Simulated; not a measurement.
# B2W4, r2SCAN: a self-consistent calculation at fixed positions

Program: an electronic-structure code (development build), plane waves with its own PAW datasets. The cell is strained, with displaced atoms. It was generated, and needn't be a real material.

## Input

Lengths are in Å, energies in eV and positions fractional. Keys for the starting density, mixing and convergence are left out.

```yaml
crystal:
  lattice:
    - [-2.742055, 2.709557, 2.358122]
    - [2.744065, -2.73653, 2.392139]
    - [2.783586, 2.778061, -2.389781]
  atoms:
    - { symbol: B, position: [0.23392, 0.223185, 0.986935] }
    - { symbol: B, position: [0.743627, 0.767374, 0.012868] }
    - { symbol: W, position: [0.68984, 0.1927, 0.849668] }
    - { symbol: W, position: [0.180489, 0.364313, 0.497006] }
    - { symbol: W, position: [0.31208, 0.848835, 0.138606] }
    - { symbol: W, position: [0.796388, 0.651435, 0.507149] }
kpoints:
  mp_grid: { grid: [5, 5, 5], shift: [0.5, 0.5, 0.0] }
magnetization:
  spin_polarized: false
scf:
  occupations: { method: fermi_dirac }
  lower_state_search: "off"
hamiltonian:
  pseudopotentials: { kind: paw }
  xc: r2scan
basis:
  ecutwfc: 500
```

## Result

- Free energy: -41902.9759 eV per cell, -6983.8293 eV per atom (its zero depends on the PAW datasets)
- Energy extrapolated to zero smearing: -41902.9281 eV per cell
- Valence electrons: 62
- k-points at the start of the run: 63
- Spin: not polarised

Electrons near each atom are the smooth valence density's integral over a sphere (radii in Å: B 1.15, W 1.40). The spheres may overlap, only waves up to 11 Å⁻¹ are summed, and the values aren't ionic charges.

| Atom | Electrons |
|---|---|
| B 1 | 3.25 |
| B 2 | 3.18 |
| W 3 | 12.88 |
| W 4 | 12.90 |
| W 5 | 12.95 |
| W 6 | 12.95 |

Long-wave Fourier components of the smooth valence density, as its integral over the cell times exp(-iG·r), in electrons:

| h k l | d, Å | Re | Im |
|---|---|---|---|
| 0 0 1 | 3.924 | -3.50 | 0.68 |
| 1 -1 0 | 3.865 | -5.27 | -1.01 |
| 0 1 -1 | 3.612 | 4.62 | 0.79 |
| 0 1 0 | 3.604 | -2.22 | -0.53 |
| 1 0 -1 | 3.601 | 2.96 | -0.90 |
| 1 0 0 | 3.571 | -0.23 | 0.49 |
| 1 -1 -1 | 2.764 | -11.8 | -1.52 |
| 1 -1 1 | 2.743 | -13.1 | -2.09 |
| 1 1 -1 | 2.375 | 18.7 | -1.69 |
| 1 0 -2 | 2.205 | 11.7 | -0.49 |
| 0 1 -2 | 2.202 | -15.2 | 1.98 |
| 0 1 1 | 2.197 | 15.0 | -1.21 |
| 1 -2 0 | 2.185 | -13.6 | -2.87 |
| 1 0 1 | 2.184 | -12.2 | -0.48 |

This state isn't known to be the ground state.
